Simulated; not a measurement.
# La3AsIn, r2SCAN: a self-consistent calculation at fixed positions

Program: an electronic-structure code (development build), plane waves with its own PAW datasets. The cell is a known structure type with other elements put in, at an estimated volume. It was generated, and needn't be a real material.

## Input

Lengths are in Å, energies in eV and positions fractional. Keys for the starting density, mixing and convergence are left out.

```yaml
crystal:
  lattice:
    - [5.215735, 0.0, 0.0]
    - [0.0, 5.215735, 0.0]
    - [0.0, 0.0, 5.215735]
  atoms:
    - { symbol: La, position: [0.5, 0.5, 0.0] }
    - { symbol: La, position: [0.0, 0.5, 0.5] }
    - { symbol: La, position: [0.5, 0.0, 0.5] }
    - { symbol: As, position: [0.5, 0.5, 0.5] }
    - { symbol: In, position: [0.0, 0.0, 0.0] }
kpoints:
  mp_grid: { grid: [4, 4, 4], shift: [0.5, 0.5, 0.5] }
magnetization:
  spin_polarized: false
scf:
  occupations: { method: fermi_dirac, width: 0.0395 }
  lower_state_search: "off"
hamiltonian:
  pseudopotentials: { kind: paw }
  xc: r2scan
basis:
  ecutwfc: 500
```

## Result

- Free energy: -29271.8099 eV per cell, -5854.3620 eV per atom (its zero depends on the PAW datasets)
- Energy extrapolated to zero smearing: -29271.8029 eV per cell
- Valence electrons: 61
- k-points at the start of the run: 4
- Spin: not polarised

Electrons near each atom are the smooth valence density's integral over a sphere (radii in Å: La 1.40, As 1.40, In 1.40). The spheres may overlap, only waves up to 11 Å⁻¹ are summed, and the values aren't ionic charges.

| Atom | Electrons |
|---|---|
| La 1 | 8.43 |
| La 2 | 8.43 |
| La 3 | 8.43 |
| As 4 | 15.12 |
| In 5 | 11.43 |

Long-wave Fourier components of the smooth valence density, as its integral over the cell times exp(-iG·r), in electrons:

| h k l | d, Å | Re | Im |
|---|---|---|---|
| 0 0 1 | 5.216 | -9.95 | 0.00 |
| 0 1 0 | 5.216 | -9.95 | 0.00 |
| 1 0 0 | 5.216 | -9.95 | 0.00 |
| 0 1 1 | 3.688 | 15.1 | 0.00 |
| 0 1 -1 | 3.688 | 15.1 | 0.00 |
| 1 0 1 | 3.688 | 15.1 | 0.00 |
| 1 0 -1 | 3.688 | 15.1 | 0.00 |
| 1 1 0 | 3.688 | 15.1 | 0.00 |
| 1 -1 0 | 3.688 | 15.1 | 0.00 |
| 1 1 1 | 3.011 | 9.39 | 0.00 |
| 1 1 -1 | 3.011 | 9.39 | 0.00 |
| 1 -1 1 | 3.011 | 9.39 | 0.00 |
| 1 -1 -1 | 3.011 | 9.39 | 0.00 |
| 0 0 2 | 2.608 | 24.8 | 0.00 |

This state isn't known to be the ground state.
